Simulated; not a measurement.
# Pd2NdSb2, PBE: a self-consistent calculation at fixed positions

Program: an electronic-structure code (development build), plane waves with its own PAW datasets. The cell is a known structure type with other elements put in, then strained and with its atoms displaced. It was generated, and needn't be a real material.

## Input

Lengths are in Å, energies in eV and positions fractional. Keys for the starting density, mixing and convergence are left out.

```yaml
crystal:
  lattice:
    - [0.030354, 4.734972, 0.066976]
    - [4.502611, 0.030354, 0.079161]
    - [2.173337, 2.303855, -5.099103]
  atoms:
    - { symbol: Pd, position: [0.749215, 0.340394, 0.496511] }
    - { symbol: Pd, position: [0.288717, 0.757886, 0.499418] }
    - { symbol: Nd, position: [0.017688, 0.017848, 0.97981] }
    - { symbol: Sb, position: [0.350011, 0.373966, 0.236695] }
    - { symbol: Sb, position: [0.662875, 0.675174, 0.698891] }
kpoints:
  mp_grid: { grid: [4, 4, 4], shift: [0.5, 0.0, 0.0] }
magnetization:
  spin_polarized: false
scf:
  occupations: { method: fermi_dirac }
  lower_state_search: "off"
hamiltonian:
  pseudopotentials: { kind: paw }
  xc: pbe
basis:
  ecutwfc: 420
```

## Result

- Free energy: -34246.3521 eV per cell, -6849.2704 eV per atom (its zero depends on the PAW datasets)
- Energy extrapolated to zero smearing: -34246.0083 eV per cell
- Valence electrons: 80
- k-points at the start of the run: 32
- Spin: not polarised

Electrons near each atom are the smooth valence density's integral over a sphere (radii in Å: Pd 1.40, Nd 1.40, Sb 1.40). The spheres may overlap, only waves up to 11 Å⁻¹ are summed, and the values aren't ionic charges.

| Atom | Electrons |
|---|---|
| Pd 1 | 17.69 |
| Pd 2 | 17.53 |
| Nd 3 | 11.45 |
| Sb 4 | 13.26 |
| Sb 5 | 13.63 |

Long-wave Fourier components of the smooth valence density, as its integral over the cell times exp(-iG·r), in electrons:

| h k l | d, Å | Re | Im |
|---|---|---|---|
| 0 0 1 | 5.168 | -23.3 | 0.36 |
| 1 0 0 | 4.351 | -6.86 | -0.13 |
| 1 0 1 | 4.257 | -3.84 | -3.00 |
| 0 1 0 | 4.181 | -10.8 | 3.22 |
| 0 1 1 | 4.074 | -0.52 | -2.67 |
| 1 1 1 | 3.282 | 3.02 | 9.51 |
| 1 -1 0 | 3.241 | 3.30 | -2.21 |
| 1 1 0 | 2.830 | 20.1 | -9.38 |
| 1 0 -1 | 2.825 | 23.0 | -5.41 |
| 0 1 -1 | 2.784 | 24.9 | -8.33 |
| 1 -1 1 | 2.753 | 24.1 | 4.36 |
| 1 0 2 | 2.748 | 13.9 | 5.40 |
| 1 -1 -1 | 2.739 | 23.0 | 3.09 |
| 1 1 2 | 2.715 | 27.1 | -7.83 |

This state isn't known to be the ground state.
